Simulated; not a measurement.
# F6TiCd, RPBE with spin-orbit coupling: a self-consistent calculation at fixed positions

Program: an electronic-structure code (development build), plane waves with its own PAW datasets. The cell is a known structure type with other elements put in, at an estimated volume. It was generated, and needn't be a real material.

## Input

Lengths are in Å, energies in eV and positions fractional. Keys for the starting density, mixing and convergence are left out.

```yaml
crystal:
  lattice:
    - [5.303192, 0.0, 0.0]
    - [-2.528513, 4.66276, 0.0]
    - [-0.12927, -3.080199, 4.951116]
  atoms:
    - { symbol: F, position: [0.5802, 0.4397, 0.7236] }
    - { symbol: F, position: [0.4198, 0.5603, 0.2764] }
    - { symbol: Ti, position: [0.5, 0.0, 0.5], spin: 1, spin_axis: [-0.02216, -0.52811, 0.84889] }
    - { symbol: F, position: [0.2685, 0.8775, 0.7277] }
    - { symbol: F, position: [0.7315, 0.1225, 0.2723] }
    - { symbol: F, position: [0.8632, 0.1258, 0.7329] }
    - { symbol: F, position: [0.1368, 0.8742, 0.2671] }
    - { symbol: Cd, position: [0.0, 0.0, 0.0] }
kpoints:
  mp_grid: { grid: [4, 5, 4], shift: [0.0, 0.0, 0.5] }
magnetization:
  noncollinear: true
  spin_orbit: true
scf:
  occupations: { method: fermi_dirac }
hamiltonian:
  pseudopotentials: { kind: paw_fr }
  xc: rpbe
basis:
  ecutwfc: 420
```

## Result

- Free energy: -15639.2445 eV per cell, -1954.9056 eV per atom (its zero depends on the PAW datasets)
- Energy extrapolated to zero smearing: -15639.2445 eV per cell
- Valence electrons: 74
- k-points at the start of the run: 40
- Spin: spinor wavefunctions, with every site's spin moment under 0.01 μB

Electrons near each atom are the smooth valence density's integral over a sphere (radii in Å: F 0.96, Ti 1.40, Cd 1.40). The spheres may overlap, only waves up to 11 Å⁻¹ are summed, and the values aren't ionic charges.

| Atom | Electrons |
|---|---|
| F 1 | 6.71 |
| F 2 | 6.71 |
| Ti 3 | 11.72 |
| F 4 | 6.71 |
| F 5 | 6.71 |
| F 6 | 6.71 |
| F 7 | 6.71 |
| Cd 8 | 18.53 |

Long-wave Fourier components of the smooth valence density, as the integral over the cell of the density times exp(-iG·r), in electrons:

| h k l | d, Å | Re | Im |
|---|---|---|---|
| 0 0 1 | 4.951 | 2.08 | 0.00 |
| 0 1 -1 | 4.441 | 2.15 | 0.00 |
| 1 0 0 | 4.441 | 3.00 | 0.00 |
| 1 -1 0 | 4.370 | 4.50 | 0.00 |
| 0 1 0 | 3.959 | 29.8 | 0.00 |
| 1 0 -1 | 3.958 | 27.9 | 0.00 |
| 1 -1 1 | 3.865 | 28.5 | 0.00 |
| 0 1 -2 | 2.897 | 15.4 | 0.00 |
| 1 0 1 | 2.897 | 18.3 | 0.00 |
| 1 -1 -1 | 2.894 | 15.8 | 0.00 |
| 1 1 -1 | 2.713 | 6.76 | 0.00 |
| 1 -2 1 | 2.651 | 4.58 | 0.00 |
| 2 -1 0 | 2.651 | 3.22 | 0.00 |
| 0 1 1 | 2.512 | 9.32 | 0.00 |

This state isn't known to be the ground state.
